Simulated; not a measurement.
# PrSi2Os2, PBE: a self-consistent calculation at fixed positions

Program: an electronic-structure code (development build), plane waves with its own PAW datasets. The cell is strained, with displaced atoms. It was generated, and needn't be a real material.

## Input

Lengths are in Å, energies in eV and positions fractional. Keys for the starting density, mixing and convergence are left out.

```yaml
crystal:
  lattice:
    - [0.002961, 4.183667, -0.0072]
    - [4.16774, 0.002961, -0.015684]
    - [2.103981, 2.101866, -4.950145]
  atoms:
    - { symbol: Pr, position: [0.031471, 0.042564, 0.934702] }
    - { symbol: Si, position: [0.352001, 0.342263, 0.234397] }
    - { symbol: Si, position: [0.609894, 0.614874, 0.806002] }
    - { symbol: Os, position: [0.700737, 0.237889, 0.552457] }
    - { symbol: Os, position: [0.2488, 0.720971, 0.559879] }
kpoints:
  mp_grid: { grid: [5, 5, 4], shift: [0.5, 0.0, 0.0] }
magnetization:
  spin_polarized: true
scf:
  occupations: { method: gaussian, width: 0.0143 }
hamiltonian:
  pseudopotentials: { kind: paw }
  xc: pbe
basis:
  ecutwfc: 420
```

## Result

- Free energy: -30976.4705 eV per cell, -6195.2941 eV per atom (its zero depends on the PAW datasets)
- Energy extrapolated to zero smearing: -30976.4702 eV per cell
- Valence electrons: 53
- k-points at the start of the run: 51
- Spin: collinear
- Total spin moment of the cell: about 1.5 μB

Electrons near each atom are the smooth valence density's integral over a sphere (radii in Å: Pr 1.40, Si 1.40, Os 1.40). The spheres may overlap, only waves up to 11 Å⁻¹ are summed, and the values aren't ionic charges. The spin moments are the program's own, from other spheres that don't overlap.

| Atom | Electrons | Spin moment, μB |
|---|---|---|
| Pr 1 | 10.70 | 1.61 |
| Si 2 | 3.71 | 0.01 |
| Si 3 | 4.31 | 0.00 |
| Os 4 | 15.02 | -0.12 |
| Os 5 | 15.06 | -0.12 |

Long-wave Fourier components of the smooth valence density, as the integral over the cell of the density times exp(-iG·r), in electrons:

| h k l | d, Å | Re | Im |
|---|---|---|---|
| 0 0 1 | 4.939 | -14.5 | 12.5 |
| 1 0 1 | 3.857 | 8.04 | 0.87 |
| 0 1 1 | 3.850 | 4.84 | 0.91 |
| 1 0 0 | 3.848 | 1.53 | -2.34 |
| 0 1 0 | 3.829 | 3.69 | -2.48 |
| 1 1 1 | 2.955 | -10.3 | 1.11 |
| 1 -1 0 | 2.950 | -9.98 | -0.17 |
| 0 1 2 | 2.593 | 3.91 | 2.33 |
| 1 0 2 | 2.592 | 1.31 | 4.10 |
| 1 0 -1 | 2.583 | 5.87 | -1.35 |
| 0 1 -1 | 2.574 | 5.02 | -2.01 |
| 1 1 2 | 2.544 | 18.0 | -4.55 |
| 1 -1 -1 | 2.536 | 17.8 | 4.11 |
| 1 -1 1 | 2.530 | 17.6 | -2.71 |

This state isn't known to be the ground state. An open f shell has many self-consistent states, and a run often ends in a higher one.
